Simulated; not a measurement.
# IF6Zn, r2SCAN: a self-consistent calculation at fixed positions

Program: an electronic-structure code (development build), plane waves with its own PAW datasets. The cell is a known structure type with other elements put in, then strained and with its atoms displaced. It was generated, and needn't be a real material.

## Input

Lengths are in Å, energies in eV and positions fractional. Keys for the starting density, mixing and convergence are left out.

```yaml
crystal:
  lattice:
    - [5.55183, -0.117166, 0.072011]
    - [-2.877384, 4.865795, -0.005771]
    - [0.129614, -3.174761, 4.55377]
  atoms:
    - { symbol: I, position: [0.001866, 0.993947, 0.990132] }
    - { symbol: F, position: [0.237307, 0.895515, 0.765963] }
    - { symbol: F, position: [0.869077, 0.10594, 0.76074] }
    - { symbol: F, position: [0.688382, 0.528828, 0.736439] }
    - { symbol: F, position: [0.779977, 0.10779, 0.255007] }
    - { symbol: F, position: [0.098823, 0.886858, 0.244445] }
    - { symbol: F, position: [0.375996, 0.537371, 0.249911] }
    - { symbol: Zn, position: [0.501393, 0.995865, 0.480143] }
kpoints:
  mp_grid: { grid: [4, 5, 4], shift: [0.5, 0.0, 0.0] }
magnetization:
  spin_polarized: false
scf:
  occupations: { method: fermi_dirac }
  lower_state_search: "off"
hamiltonian:
  pseudopotentials: { kind: paw }
  xc: r2scan
basis:
  ecutwfc: 500
```

## Result

- Free energy: -15706.4179 eV per cell, -1963.3022 eV per atom (its zero depends on the PAW datasets)
- Energy extrapolated to zero smearing: -15706.3741 eV per cell
- Valence electrons: 71
- k-points at the start of the run: 40
- Spin: not polarised

Electrons near each atom are the smooth valence density's integral over a sphere (radii in Å: I 1.40, F 0.96, Zn 1.40). The spheres may overlap, only waves up to 11 Å⁻¹ are summed, and the values aren't ionic charges.

| Atom | Electrons |
|---|---|
| I 1 | 15.71 |
| F 2 | 6.81 |
| F 3 | 6.74 |
| F 4 | 6.79 |
| F 5 | 6.80 |
| F 6 | 6.74 |
| F 7 | 6.74 |
| Zn 8 | 11.28 |

Long-wave Fourier components of the smooth valence density, as its integral over the cell times exp(-iG·r), in electrons:

| h k l | d, Å | Re | Im |
|---|---|---|---|
| 1 -1 0 | 4.585 | 5.28 | 0.32 |
| 0 0 1 | 4.572 | 3.45 | -0.64 |
| 0 1 -1 | 4.514 | 3.63 | 0.68 |
| 1 0 0 | 4.502 | 7.01 | 2.17 |
| 1 -1 1 | 4.016 | 29.6 | -0.44 |
| 0 1 0 | 3.960 | 28.2 | 3.28 |
| 1 0 -1 | 3.834 | 27.3 | -3.79 |
| 1 -2 1 | 2.826 | 2.99 | -2.62 |
| 1 0 1 | 2.814 | 12.8 | 0.95 |
| 1 -1 -1 | 2.787 | 9.24 | -1.14 |
| 2 -1 0 | 2.773 | 6.33 | -1.84 |
| 0 1 -2 | 2.773 | 10.6 | -7.02 |
| 1 1 -1 | 2.724 | 3.10 | 2.75 |
| 2 -2 1 | 2.416 | -2.42 | 0.56 |

This state isn't known to be the ground state.
